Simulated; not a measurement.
# HoGe3, r2SCAN: a self-consistent calculation at fixed positions

Program: an electronic-structure code (development build), plane waves with its own PAW datasets. The cell is a slab in vacuum. It was generated, and needn't be a real material.

## Input

Lengths are in Å, energies in eV and positions fractional. Keys for the starting density, mixing and convergence are left out.

```yaml
crystal:
  lattice:
    - [4.189299, 0.0, 0.0]
    - [-0.08242, 4.219585, 0.0]
    - [0.0, 0.0, 19.09056577]
  atoms:
    - { symbol: Ho, position: [0.019302, 0.93374, 0.55065389] }
    - { symbol: Ge, position: [0.464632, 0.058063, 0.4452461] }
    - { symbol: Ge, position: [0.441109, 0.495875, 0.5547539] }
    - { symbol: Ge, position: [0.991329, 0.457785, 0.46038227] }
kpoints:
  mp_grid: { grid: [4, 4, 1], shift: [0.5, 0.0, 0.0] }
magnetization:
  spin_polarized: false
scf:
  occupations: { method: fermi_dirac }
hamiltonian:
  pseudopotentials: { kind: paw }
  xc: r2scan
efield:
  axis: 3
  dipole_correction: true
basis:
  ecutwfc: 500
```

## Result

- Free energy: -24235.4933 eV per cell, -6058.8733 eV per atom (its zero depends on the PAW datasets)
- Energy extrapolated to zero smearing: -24235.3124 eV per cell
- Valence electrons: 63
- k-points at the start of the run: 8
- Spin: not polarised

Electrons near each atom are the smooth valence density's integral over a sphere (radii in Å: Ho 1.40, Ge 1.40). The spheres may overlap, only waves up to 11 Å⁻¹ are summed, and the values aren't ionic charges.

| Atom | Electrons |
|---|---|
| Ho 1 | 19.14 |
| Ge 2 | 12.78 |
| Ge 3 | 13.05 |
| Ge 4 | 13.00 |

Long-wave Fourier components of the smooth valence density, as its integral over the cell times exp(-iG·r), in electrons:

| h k l | d, Å | Re | Im |
|---|---|---|---|
| 0 0 1 | 19.091 | -59.1 | 3.03 |
| 0 0 2 | 9.545 | 48.4 | -5.39 |
| 0 0 3 | 6.364 | -33.2 | 6.64 |
| 0 0 4 | 4.773 | 16.2 | -6.65 |
| 0 1 0 | 4.220 | 3.10 | -0.67 |
| 1 0 0 | 4.189 | 5.80 | -7.98 |
| 0 1 1 | 4.120 | -6.74 | 0.47 |
| 0 1 -1 | 4.120 | 1.25 | 0.81 |
| 1 0 1 | 4.091 | -4.54 | 9.70 |
| 1 0 -1 | 4.091 | -7.22 | 5.20 |
| 0 1 2 | 3.859 | 9.14 | -0.51 |
| 0 1 -2 | 3.859 | -5.67 | -0.64 |
| 1 0 2 | 3.836 | 3.60 | -10.0 |
| 1 0 -2 | 3.836 | 8.51 | -1.87 |

This state isn't known to be the ground state.
